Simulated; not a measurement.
# O24Nb4La4Ba8, a composed functional +U: a self-consistent calculation at fixed positions

Program: an electronic-structure code (development build), plane waves with its own PAW datasets. The cell is a slab in vacuum. It was generated, and needn't be a real material.

## Input

Lengths are in Å, energies in eV and positions fractional. Keys for the starting density, mixing and convergence are left out.

```yaml
crystal:
  lattice:
    - [8.814773, 0.0, 0.0]
    - [0.1197, 6.0475, 0.0]
    - [0.0, 0.0, 28.02028017]
  atoms:
    - { symbol: O, position: [0.930263, 0.197648, 0.36927734] }
    - { symbol: O, position: [0.430722, 0.700672, 0.47390568] }
    - { symbol: O, position: [0.950038, 0.187144, 0.58352474] }
    - { symbol: O, position: [0.448249, 0.70222, 0.68867863] }
    - { symbol: O, position: [0.351541, 0.057708, 0.36279231] }
    - { symbol: O, position: [0.848587, 0.55169, 0.46827639] }
    - { symbol: O, position: [0.355416, 0.044758, 0.57267142] }
    - { symbol: O, position: [0.857659, 0.557498, 0.6818505] }
    - { symbol: Nb, position: [0.876522, 0.383678, 0.31293596] }
    - { symbol: Nb, position: [0.389357, 0.875715, 0.41717357] }
    - { symbol: Nb, position: [0.893479, 0.380832, 0.52527572] }
    - { symbol: Nb, position: [0.39921, 0.869258, 0.63291286] }
    - { symbol: La, position: [0.380251, 0.376982, 0.31351399] }
    - { symbol: La, position: [0.888731, 0.87772, 0.41733261] }
    - { symbol: La, position: [0.399303, 0.371996, 0.52558249] }
    - { symbol: La, position: [0.899149, 0.874054, 0.63256653] }
    - { symbol: Ba, position: [0.132367, 0.864166, 0.31273253] }
    - { symbol: Ba, position: [0.640793, 0.366235, 0.41873569] }
    - { symbol: Ba, position: [0.145714, 0.867605, 0.52459839] }
    - { symbol: Ba, position: [0.648423, 0.369911, 0.63050146] }
    - { symbol: Ba, position: [0.629698, 0.872653, 0.31269943] }
    - { symbol: Ba, position: [0.14114, 0.382576, 0.41964391] }
    - { symbol: Ba, position: [0.656258, 0.88087, 0.52567129] }
    - { symbol: Ba, position: [0.157994, 0.371576, 0.63305979] }
    - { symbol: O, position: [0.868188, 0.633833, 0.35671658] }
    - { symbol: O, position: [0.370047, 0.122186, 0.46394604] }
    - { symbol: O, position: [0.893627, 0.620864, 0.56945837] }
    - { symbol: O, position: [0.390519, 0.134516, 0.67817245] }
    - { symbol: O, position: [0.642277, 0.372096, 0.31738176] }
    - { symbol: O, position: [0.153027, 0.864588, 0.42745452] }
    - { symbol: O, position: [0.667318, 0.358576, 0.53442968] }
    - { symbol: O, position: [0.176572, 0.873134, 0.64255604] }
    - { symbol: O, position: [0.412767, 0.612049, 0.37215536] }
    - { symbol: O, position: [0.907867, 0.130586, 0.47907885] }
    - { symbol: O, position: [0.415336, 0.631525, 0.58591596] }
    - { symbol: O, position: [0.927742, 0.12344, 0.69664829] }
    - { symbol: O, position: [0.110373, 0.375639, 0.30335171] }
    - { symbol: O, position: [0.619279, 0.869114, 0.413129] }
    - { symbol: O, position: [0.128328, 0.371647, 0.51856303] }
    - { symbol: O, position: [0.636199, 0.863501, 0.62533717] }
kpoints:
  mp_grid: { grid: [2, 3, 1], shift: [0.5, 0.5, 0.0] }
magnetization:
  spin_polarized: false
scf:
  occupations: { method: fermi_dirac }
  lower_state_search: "off"
hamiltonian:
  pseudopotentials: { kind: paw }
  xc: { exchange: r2scan, correlation: pbe }
  hubbard:
    projectors: all-electron-ortho-atomic
    sites: [{ species: Nb, l: d, u_eff: 2.63 }]
efield:
  axis: 3
  dipole_correction: true
basis:
  ecutwfc: 500
```

## Result

- Free energy: -104697.7841 eV per cell, -2617.4446 eV per atom (its zero depends on the PAW datasets)
- Energy extrapolated to zero smearing: -104697.4552 eV per cell
- Valence electrons: 320
- k-points at the start of the run: 3
- Spin: not polarised

Electrons near each atom are the smooth valence density's integral over a sphere (radii in Å: O 0.95, Nb 1.40, La 1.40, Ba 1.40). The spheres may overlap, only waves up to 11 Å⁻¹ are summed, and the values aren't ionic charges.

| Atom | Electrons |
|---|---|
| O 1 | 5.74 |
| O 2 | 5.76 |
| O 3 | 5.73 |
| O 4 | 5.53 |
| O 5 | 5.81 |
| O 6 | 5.79 |
| O 7 | 5.76 |
| O 8 | 5.40 |
| Nb 9 | 11.59 |
| Nb 10 | 11.92 |
| Nb 11 | 11.92 |
| Nb 12 | 11.93 |
| La 13 | 8.36 |
| La 14 | 8.41 |
| La 15 | 8.36 |
| La 16 | 8.33 |
| Ba 17 | 7.33 |
| Ba 18 | 7.36 |
| Ba 19 | 7.37 |
| Ba 20 | 7.35 |
| Ba 21 | 7.34 |
| Ba 22 | 7.36 |
| Ba 23 | 7.35 |
| Ba 24 | 7.32 |
| O 25 | 5.78 |
| O 26 | 5.76 |
| O 27 | 5.80 |
| O 28 | 5.51 |
| O 29 | 5.73 |
| O 30 | 5.73 |
| O 31 | 5.76 |
| O 32 | 5.68 |
| O 33 | 5.78 |
| O 34 | 5.78 |
| O 35 | 5.79 |
| O 36 | 5.33 |
| O 37 | 5.69 |
| O 38 | 5.74 |
| O 39 | 5.72 |
| O 40 | 5.70 |

Eigenvalues of the Hubbard occupation matrices (for one spin):

- Nb 9 4d: 0.17 0.19 0.24 0.32 0.83
- Nb 10 4d: 0.24 0.27 0.27 0.35 0.36
- Nb 11 4d: 0.25 0.26 0.27 0.35 0.36
- Nb 12 4d: 0.25 0.27 0.28 0.34 0.35

Long-wave Fourier components of the smooth valence density, as its integral over the cell times exp(-iG·r), in electrons:

| h k l | d, Å | Re | Im |
|---|---|---|---|
| 0 0 1 | 28.020 | -231 | -17.1 |
| 0 0 2 | 14.010 | 51.5 | 8.64 |
| 0 0 3 | 9.340 | 58.8 | 11.7 |
| 1 0 0 | 8.813 | -0.59 | 0.37 |
| 1 0 1 | 8.407 | 2.90 | -3.18 |
| 1 0 -1 | 8.407 | -0.78 | 3.80 |
| 1 0 2 | 7.460 | -1.43 | 1.10 |
| 1 0 -2 | 7.460 | 1.42 | -2.63 |
| 0 0 4 | 7.005 | -43.8 | -13.2 |
| 1 0 3 | 6.410 | -8.16 | 2.89 |
| 1 0 -3 | 6.410 | -2.88 | -5.73 |
| 0 1 0 | 6.048 | -0.77 | 1.27 |
| 0 1 1 | 5.911 | -11.5 | 10.6 |
| 0 1 -1 | 5.911 | 8.54 | -15.8 |

This state isn't known to be the ground state.
